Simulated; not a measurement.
# Mn2O4ClCa, PBE: a self-consistent calculation at fixed positions

Program: an electronic-structure code (development build), plane waves with its own PAW datasets. The cell is disordered. It was generated, and needn't be a real material.

## Input

Lengths are in Å, energies in eV and positions fractional. Keys for the starting density, mixing and convergence are left out.

```yaml
crystal:
  lattice:
    - [4.488368, 0.147908, 0.385193]
    - [0.687489, 4.995946, 0.412875]
    - [-0.353559, -0.241532, 4.815249]
  atoms:
    - { symbol: Mn, position: [0.959562, 0.826065, 0.360989] }
    - { symbol: Mn, position: [0.222005, 0.304981, 0.611728] }
    - { symbol: O, position: [0.729838, 0.265128, 0.613406] }
    - { symbol: O, position: [0.383388, 0.880217, 0.01962] }
    - { symbol: O, position: [0.065038, 0.57355, 0.975164] }
    - { symbol: O, position: [0.370257, 0.847304, 0.64152] }
    - { symbol: Cl, position: [0.95978, 0.964729, 0.856764] }
    - { symbol: Ca, position: [0.600038, 0.388801, 0.11229] }
kpoints:
  mp_grid: { grid: [4, 4, 4], shift: [0.5, 0.5, 0.0] }
magnetization:
  spin_polarized: false
scf:
  occupations: { method: fermi_dirac }
  lower_state_search: "off"
hamiltonian:
  pseudopotentials: { kind: paw }
  xc: pbe
basis:
  ecutwfc: 420
```

## Result

- Free energy: -12951.1760 eV per cell, -1618.8970 eV per atom (its zero depends on the PAW datasets)
- Energy extrapolated to zero smearing: -12950.9373 eV per cell
- Valence electrons: 71
- k-points at the start of the run: 32
- Spin: not polarised

Electrons near each atom are the smooth valence density's integral over a sphere (radii in Å: Mn 1.40, O 0.95, Cl 1.28, Ca 1.40). The spheres may overlap, only waves up to 11 Å⁻¹ are summed, and the values aren't ionic charges.

| Atom | Electrons |
|---|---|
| Mn 1 | 13.98 |
| Mn 2 | 14.06 |
| O 3 | 5.52 |
| O 4 | 5.41 |
| O 5 | 5.52 |
| O 6 | 5.40 |
| Cl 7 | 6.39 |
| Ca 8 | 8.46 |

Long-wave Fourier components of the smooth valence density, as its integral over the cell times exp(-iG·r), in electrons:

| h k l | d, Å | Re | Im |
|---|---|---|---|
| 0 1 0 | 4.981 | 2.43 | 0.66 |
| 0 0 1 | 4.833 | -5.65 | 5.44 |
| 1 0 0 | 4.438 | 9.70 | -7.72 |
| 1 1 0 | 3.644 | 3.69 | 9.69 |
| 0 1 1 | 3.505 | 7.51 | 6.08 |
| 0 1 -1 | 3.434 | -15.0 | 5.07 |
| 1 0 1 | 3.280 | 3.51 | 0.88 |
| 1 0 -1 | 3.258 | -16.3 | 6.07 |
| 1 -1 0 | 3.059 | 3.19 | -8.36 |
| 1 1 1 | 2.939 | 12.9 | -11.4 |
| 1 1 -1 | 2.881 | -2.60 | 1.53 |
| 1 -1 -1 | 2.594 | 1.32 | 1.40 |
| 1 -1 1 | 2.576 | -21.3 | -6.10 |
| 0 2 0 | 2.490 | -11.6 | 23.8 |

This state isn't known to be the ground state.
